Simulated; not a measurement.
# La4H4, PBE: a self-consistent calculation at fixed positions

Program: an electronic-structure code (development build), plane waves with its own PAW datasets. The cell is a known structure type with other elements put in, then strained and with its atoms displaced. It was generated, and needn't be a real material.

## Input

Lengths are in Å, energies in eV and positions fractional. Keys for the starting density, mixing and convergence are left out.

```yaml
crystal:
  lattice:
    - [5.456769, 0.000467, -0.010284]
    - [0.000467, 5.420095, -0.008261]
    - [-0.011096, -0.008913, 5.874406]
  atoms:
    - { symbol: La, position: [0.241623, 0.249214, 0.2466] }
    - { symbol: La, position: [0.24337, 0.740692, 0.750922] }
    - { symbol: La, position: [0.751785, 0.750019, 0.252121] }
    - { symbol: La, position: [0.747505, 0.246619, 0.745232] }
    - { symbol: H, position: [0.002386, 0.99414, 0.9938] }
    - { symbol: H, position: [0.499536, 0.496042, 0.507794] }
    - { symbol: H, position: [0.99832, 0.996849, 0.503136] }
    - { symbol: H, position: [0.50461, 0.4993, 0.004198] }
kpoints:
  mp_grid: { grid: [4, 4, 3], shift: [0.5, 0.0, 0.0] }
magnetization:
  spin_polarized: false
scf:
  occupations: { method: fermi_dirac }
  lower_state_search: "off"
hamiltonian:
  pseudopotentials: { kind: paw }
  xc: pbe
basis:
  ecutwfc: 420
```

## Result

- Free energy: -25067.4316 eV per cell, -3133.4290 eV per atom (its zero depends on the PAW datasets)
- Energy extrapolated to zero smearing: -25067.3416 eV per cell
- Valence electrons: 48
- k-points at the start of the run: 24
- Spin: not polarised

Electrons near each atom are the smooth valence density's integral over a sphere (radii in Å: La 1.40, H 0.66). The spheres may overlap, only waves up to 11 Å⁻¹ are summed, and the values aren't ionic charges.

| Atom | Electrons |
|---|---|
| La 1 | 8.18 |
| La 2 | 8.19 |
| La 3 | 8.19 |
| La 4 | 8.19 |
| H 5 | 0.68 |
| H 6 | 0.68 |
| H 7 | 0.68 |
| H 8 | 0.67 |

Long-wave Fourier components of the smooth valence density, as its integral over the cell times exp(-iG·r), in electrons:

| h k l | d, Å | Re | Im |
|---|---|---|---|
| 0 0 1 | 5.874 | -0.13 | 0.08 |
| 1 0 0 | 5.457 | 0.71 | 0.04 |
| 0 1 0 | 5.420 | -0.26 | 0.02 |
| 1 0 -1 | 4.005 | 0.00 | -0.22 |
| 1 0 1 | 3.990 | 0.02 | -0.60 |
| 0 1 -1 | 3.990 | -0.02 | 0.26 |
| 0 1 1 | 3.978 | 0.00 | -0.18 |
| 1 1 0 | 3.846 | 3.34 | 0.55 |
| 1 -1 0 | 3.845 | 3.34 | 0.23 |
| 1 1 -1 | 3.225 | 0.67 | -17.8 |
| 1 -1 -1 | 3.218 | 0.08 | 17.5 |
| 1 -1 1 | 3.216 | 0.20 | -17.6 |
| 1 1 1 | 3.211 | -0.94 | 17.6 |
| 0 0 2 | 2.937 | -12.4 | -0.34 |

This state isn't known to be the ground state.
